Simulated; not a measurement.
# NiNSr, PBE: a self-consistent calculation at fixed positions

Program: an electronic-structure code (development build), plane waves with its own PAW datasets. The cell is a known structure type with other elements put in, then strained and with its atoms displaced. It was generated, and needn't be a real material.

## Input

Lengths are in Å, energies in eV and positions fractional. Keys for the starting density, mixing and convergence are left out.

```yaml
crystal:
  lattice:
    - [2.227762, 3.854713, 0.036736]
    - [-2.227432, 3.854523, 0.034288]
    - [0.002306, 0.038627, 4.182081]
  atoms:
    - { symbol: Ni, position: [0.637287, 0.654918, 0.019362], spin: 2.0 }
    - { symbol: "N", position: [0.646126, 0.66887, 0.518482] }
    - { symbol: Sr, position: [0.010726, 0.019132, 0.43539] }
kpoints:
  mp_grid: { grid: [5, 5, 4], shift: [0.5, 0.0, 0.5] }
magnetization:
  spin_polarized: true
scf:
  occupations: { method: fermi_dirac }
hamiltonian:
  pseudopotentials: { kind: paw }
  xc: pbe
basis:
  ecutwfc: 420
```

## Result

- Free energy: -9767.8290 eV per cell, -3255.9430 eV per atom (its zero depends on the PAW datasets)
- Energy extrapolated to zero smearing: -9767.8141 eV per cell
- Valence electrons: 33
- k-points at the start of the run: 50
- Spin: collinear
- Total spin moment of the cell: about 0.9 μB

Electrons near each atom are the smooth valence density's integral over a sphere (radii in Å: Ni 1.38, N 1.02, Sr 1.40). The spheres may overlap, only waves up to 11 Å⁻¹ are summed, and the values aren't ionic charges. The spin moments are the program's own, from other spheres that don't overlap.

| Atom | Electrons | Spin moment, μB |
|---|---|---|
| Ni 1 | 17.37 | 0.64 |
| N 2 | 4.63 | 0.29 |
| Sr 3 | 8.08 | 0.01 |

Long-wave Fourier components of the smooth valence density, as its integral over the cell times exp(-iG·r), in electrons:

| h k l | d, Å | Re | Im |
|---|---|---|---|
| 0 0 1 | 4.181 | 5.17 | -3.90 |
| 1 0 0 | 3.857 | -6.34 | 14.2 |
| 0 1 0 | 3.857 | -4.56 | 15.2 |
| 1 1 0 | 3.854 | 0.31 | -19.3 |
| 1 1 1 | 2.860 | -7.71 | -10.4 |
| 1 0 1 | 2.850 | -9.78 | 6.73 |
| 0 1 1 | 2.847 | -9.00 | 7.48 |
| 0 1 -1 | 2.824 | -10.6 | 9.45 |
| 1 0 -1 | 2.821 | -11.4 | 8.51 |
| 1 1 -1 | 2.808 | -4.50 | -7.47 |
| 1 -1 0 | 2.228 | 16.5 | 1.74 |
| 2 1 0 | 2.226 | 15.3 | 4.69 |
| 1 2 0 | 2.226 | 15.8 | 3.05 |
| 0 0 2 | 2.091 | 14.6 | -1.27 |

This state isn't known to be the ground state.
